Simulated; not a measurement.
# Lu4N4, a composed functional: a self-consistent calculation at fixed positions

Program: an electronic-structure code (development build), plane waves with its own PAW datasets. The cell is strained, with displaced atoms. It was generated, and needn't be a real material.

## Input

Lengths are in Å, energies in eV and positions fractional. Keys for the starting density, mixing and convergence are left out.

```yaml
crystal:
  lattice:
    - [-4.738673, -0.060768, -0.031665]
    - [0.031665, 0.125557, 4.856513]
    - [2.445937, 4.861536, 2.569646]
  atoms:
    - { symbol: Lu, position: [0.028343, 0.020867, 0.002716] }
    - { symbol: Lu, position: [0.472446, 0.517068, 0.965572] }
    - { symbol: Lu, position: [0.751518, 0.722094, 0.523963] }
    - { symbol: Lu, position: [0.266344, 0.230521, 0.53561] }
    - { symbol: "N", position: [0.751528, 0.253186, 0.483325] }
    - { symbol: "N", position: [0.278396, 0.710958, 0.531336] }
    - { symbol: "N", position: [0.994214, 0.510315, 0.990585] }
    - { symbol: "N", position: [0.477426, 0.987092, 0.996523] }
kpoints:
  mp_grid: { grid: [3, 3, 2], shift: [0, 0, 0] }
magnetization:
  spin_polarized: false
scf:
  occupations: { method: fermi_dirac }
hamiltonian:
  pseudopotentials: { kind: paw }
  xc:
    exchange: pbe
    correlation: pbe
    exx: { coeff: 0.452, omega: 0.152 }
basis:
  ecutwfc: 420
```

## Result

The hybrid ran on the mesh above. Its free energy and density were then corrected to a 4×4×4 mesh, by adding the change that a PBE run showed between the two meshes.

- Free energy: -60477.9579 eV per cell, -7559.7447 eV per atom (its zero depends on the PAW datasets)
- Valence electrons: 120
- k-points at the start of the run: 10
- Spin: not polarised

Electrons near each atom are the smooth valence density's integral over a sphere (radii in Å: Lu 1.40, N 1.02). The spheres may overlap, only waves up to 11 Å⁻¹ are summed, and the values aren't ionic charges.

| Atom | Electrons |
|---|---|
| Lu 1 | 23.05 |
| Lu 2 | 23.21 |
| Lu 3 | 23.09 |
| Lu 4 | 23.09 |
| N 5 | 4.89 |
| N 6 | 5.02 |
| N 7 | 4.94 |
| N 8 | 4.99 |

Long-wave Fourier components of the smooth valence density, as its integral over the cell times exp(-iG·r), in electrons:

| h k l | d, Å | Re | Im |
|---|---|---|---|
| 0 0 1 | 4.762 | 0.38 | 12.8 |
| 0 1 1 | 4.417 | 2.26 | -4.85 |
| 1 0 -1 | 4.285 | -0.42 | -2.97 |
| 0 1 0 | 4.235 | -2.34 | -0.15 |
| 1 0 0 | 4.200 | -2.61 | -7.30 |
| 1 -1 -1 | 3.410 | -0.16 | -0.31 |
| 1 1 0 | 3.369 | -0.56 | -8.39 |
| 1 -1 -2 | 2.847 | 52.4 | 3.66 |
| 1 1 1 | 2.774 | 50.7 | -4.51 |
| 1 1 -1 | 2.727 | 50.1 | 1.07 |
| 0 1 2 | 2.722 | -1.41 | -6.90 |
| 1 -1 0 | 2.704 | 50.7 | -2.08 |
| 1 0 -2 | 2.668 | 2.56 | 1.48 |
| 1 0 1 | 2.607 | 4.90 | -10.1 |

This state isn't known to be the ground state.
